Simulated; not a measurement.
# Fe2, PBEsol with spin-orbit coupling: a self-consistent calculation at fixed positions

Program: an electronic-structure code (development build), plane waves with its own PAW datasets. The cell is a known structure type with other elements put in, then strained and with its atoms displaced. It was generated, and needn't be a real material.

## Input

Lengths are in Å, energies in eV and positions fractional. Keys for the starting density, mixing and convergence are left out.

```yaml
crystal:
  lattice:
    - [1.359137, 2.26873, 0.010728]
    - [-1.302086, 2.235792, 0.032959]
    - [-0.035899, 0.04073, 4.338694]
  atoms:
    - { symbol: Fe, position: [0.323661, 0.34264, 0.232835], spin: 4, spin_axis: [-0.22039, -0.7746, -0.59281] }
    - { symbol: Fe, position: [0.660254, 0.670479, 0.750955], spin: 4, spin_axis: [-0.22039, -0.7746, -0.59281] }
kpoints:
  mp_grid: { grid: [8, 8, 4], shift: [0.5, 0.5, 0.0] }
magnetization:
  noncollinear: true
  spin_orbit: true
scf:
  occupations: { method: fermi_dirac }
hamiltonian:
  pseudopotentials: { kind: paw_fr }
  xc: pbesol
basis:
  ecutwfc: 420
```

## Result

- Free energy: -8897.4099 eV per cell, -4448.7049 eV per atom (its zero depends on the PAW datasets)
- Energy extrapolated to zero smearing: -8897.3631 eV per cell
- Valence electrons: 32
- k-points at the start of the run: 128
- Spin: spinor wavefunctions
- Total spin moment of the cell: about (-1.7, -4.9, -1.0) μB

Electrons near each atom are the smooth valence density's integral over a sphere (radii in Å: Fe 1.40). The spheres may overlap, only waves up to 11 Å⁻¹ are summed, and the values aren't ionic charges. The spin moments are the program's own, under a smooth weight round each atom that overlaps its neighbours', so an atom can show some of a neighbour's spin and they needn't add up to the total.

| Atom | Electrons | Spin moment (x, y, z), μB |
|---|---|---|
| Fe 1 | 15.66 | -0.84, -2.37, -0.50 |
| Fe 2 | 15.66 | -0.84, -2.37, -0.50 |

Long-wave Fourier components of the smooth valence density, as its integral over the cell times exp(-iG·r), in electrons:

| h k l | d, Å | Re | Im |
|---|---|---|---|
| 0 0 1 | 4.338 | 1.53 | 0.08 |
| 1 0 0 | 2.316 | -9.36 | -0.47 |
| 0 1 0 | 2.265 | -9.63 | 0.40 |
| 1 1 0 | 2.251 | -9.18 | -0.09 |
| 0 0 2 | 2.169 | -17.8 | -1.82 |
| 1 0 -1 | 2.047 | 14.4 | -0.01 |
| 1 0 1 | 2.039 | -15.2 | -1.55 |
| 0 1 1 | 2.028 | -15.0 | -0.14 |
| 1 1 1 | 2.014 | 14.1 | 0.85 |
| 0 1 -1 | 1.988 | 13.6 | -1.26 |
| 1 1 -1 | 1.983 | -14.8 | 0.62 |
| 1 0 -2 | 1.587 | 7.55 | -0.39 |
| 0 1 2 | 1.586 | 5.33 | 0.32 |
| 1 0 2 | 1.579 | 4.94 | 0.76 |

This state isn't known to be the ground state.
